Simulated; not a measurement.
# Se2Be3, a composed functional: a self-consistent calculation at fixed positions

Program: an electronic-structure code (development build), plane waves with its own PAW datasets. The cell is a crystal's, with a point defect. It was generated, and needn't be a real material.

## Input

Lengths are in Å, energies in eV and positions fractional. Keys for the starting density, mixing and convergence are left out.

```yaml
crystal:
  lattice:
    - [4.051319, -0.086666, 0.033696]
    - [-0.13262, 4.101969, -0.033071]
    - [-0.011274, -0.078761, 4.090551]
  atoms:
    - { symbol: Se, position: [0.236693, 0.247007, 0.246498] }
    - { symbol: Be, position: [0.747056, 0.743344, 0.766371] }
    - { symbol: Se, position: [0.496028, 0.242694, 0.755465] }
    - { symbol: Be, position: [0.73101, 0.495457, 0.248707] }
    - { symbol: Be, position: [0.259617, 0.751515, 0.496678] }
kpoints:
  mp_grid: { grid: [3, 3, 3], shift: [0, 0, 0] }
magnetization:
  spin_polarized: false
scf:
  occupations: { method: cold, width: 0.057 }
hamiltonian:
  pseudopotentials: { kind: paw }
  xc:
    exchange: hjs_pbesol
    correlation: pbesol
    exx: { coeff: 0.205, omega: 0.294 }
basis:
  ecutwfc: 420
```

## Result

The hybrid ran on the mesh above. Its free energy and density were then corrected to a 5×5×5 mesh, by adding the change that a PBEsol run showed between the two meshes.

- Free energy: -11140.4998 eV per cell, -2228.1000 eV per atom (its zero depends on the PAW datasets)
- Valence electrons: 38
- k-points at the start of the run: 14
- Spin: not polarised

Electrons near each atom are the smooth valence density's integral over a sphere (radii in Å: Se 1.40, Be 1.31). The spheres may overlap, only waves up to 11 Å⁻¹ are summed, and the values aren't ionic charges.

| Atom | Electrons |
|---|---|
| Se 1 | 15.53 |
| Be 2 | 1.99 |
| Se 3 | 15.50 |
| Be 4 | 2.14 |
| Be 5 | 2.00 |

Long-wave Fourier components of the smooth valence density, as its integral over the cell times exp(-iG·r), in electrons:

| h k l | d, Å | Re | Im |
|---|---|---|---|
| 0 1 0 | 4.097 | -0.27 | -23.3 |
| 0 0 1 | 4.090 | -0.18 | -0.01 |
| 1 0 0 | 4.046 | -11.7 | -11.8 |
| 1 -1 0 | 2.959 | 10.7 | -10.6 |
| 0 1 -1 | 2.934 | 0.54 | -1.80 |
| 1 0 1 | 2.883 | -10.5 | -11.1 |
| 1 0 -1 | 2.870 | 9.88 | 11.5 |
| 0 1 1 | 2.856 | -0.50 | -0.37 |
| 1 1 0 | 2.805 | -11.0 | 8.76 |
| 1 -1 1 | 2.424 | 10.1 | -9.66 |
| 1 -1 -1 | 2.372 | -9.17 | 8.89 |
| 1 1 -1 | 2.330 | 9.65 | -7.84 |
| 1 1 1 | 2.297 | -10.2 | 8.27 |
| 0 2 0 | 2.048 | -15.9 | -1.05 |

This state isn't known to be the ground state.
